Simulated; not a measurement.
# CuZr, RPBE: a self-consistent calculation at fixed positions

Program: an electronic-structure code (development build), plane waves with its own PAW datasets. The cell is a known structure type with other elements put in, at an estimated volume. It was generated, and needn't be a real material.

## Input

Lengths are in Å, energies in eV and positions fractional. Keys for the starting density, mixing and convergence are left out.

```yaml
crystal:
  lattice:
    - [3.182238, 0.0, 0.0]
    - [0.0, 3.182238, 0.0]
    - [0.0, 0.0, 3.182238]
  atoms:
    - { symbol: Cu, position: [0.0, 0.0, 0.0] }
    - { symbol: Zr, position: [0.5, 0.5, 0.5] }
kpoints:
  mp_grid: { grid: [6, 6, 6], shift: [0.5, 0.5, 0.5] }
magnetization:
  spin_polarized: false
scf:
  occupations: { method: methfessel_paxton, width: 0.014 }
  lower_state_search: "off"
hamiltonian:
  pseudopotentials: { kind: paw }
  xc: rpbe
basis:
  ecutwfc: 420
```

## Result

- Free energy: -10821.1329 eV per cell, -5410.5665 eV per atom (its zero depends on the PAW datasets)
- Energy extrapolated to zero smearing: -10821.1329 eV per cell
- Valence electrons: 31
- k-points at the start of the run: 10
- Spin: not polarised

Electrons near each atom are the smooth valence density's integral over a sphere (radii in Å: Cu 1.40, Zr 1.40). The spheres may overlap, only waves up to 11 Å⁻¹ are summed, and the values aren't ionic charges.

| Atom | Electrons |
|---|---|
| Cu 1 | 18.86 |
| Zr 2 | 10.18 |

Long-wave Fourier components of the smooth valence density, as its integral over the cell times exp(-iG·r), in electrons:

| h k l | d, Å | Re | Im |
|---|---|---|---|
| 0 0 1 | 3.182 | 8.62 | 0.00 |
| 0 1 0 | 3.182 | 8.62 | 0.00 |
| 1 0 0 | 3.182 | 8.62 | 0.00 |
| 0 1 1 | 2.250 | 16.3 | 0.00 |
| 0 1 -1 | 2.250 | 16.3 | 0.00 |
| 1 0 1 | 2.250 | 16.3 | 0.00 |
| 1 0 -1 | 2.250 | 16.3 | 0.00 |
| 1 1 0 | 2.250 | 16.3 | 0.00 |
| 1 -1 0 | 2.250 | 16.3 | 0.00 |
| 1 1 1 | 1.837 | 7.87 | 0.00 |
| 1 1 -1 | 1.837 | 7.87 | 0.00 |
| 1 -1 1 | 1.837 | 7.87 | 0.00 |
| 1 -1 -1 | 1.837 | 7.87 | 0.00 |
| 0 0 2 | 1.591 | 11.0 | 0.00 |

This state isn't known to be the ground state.
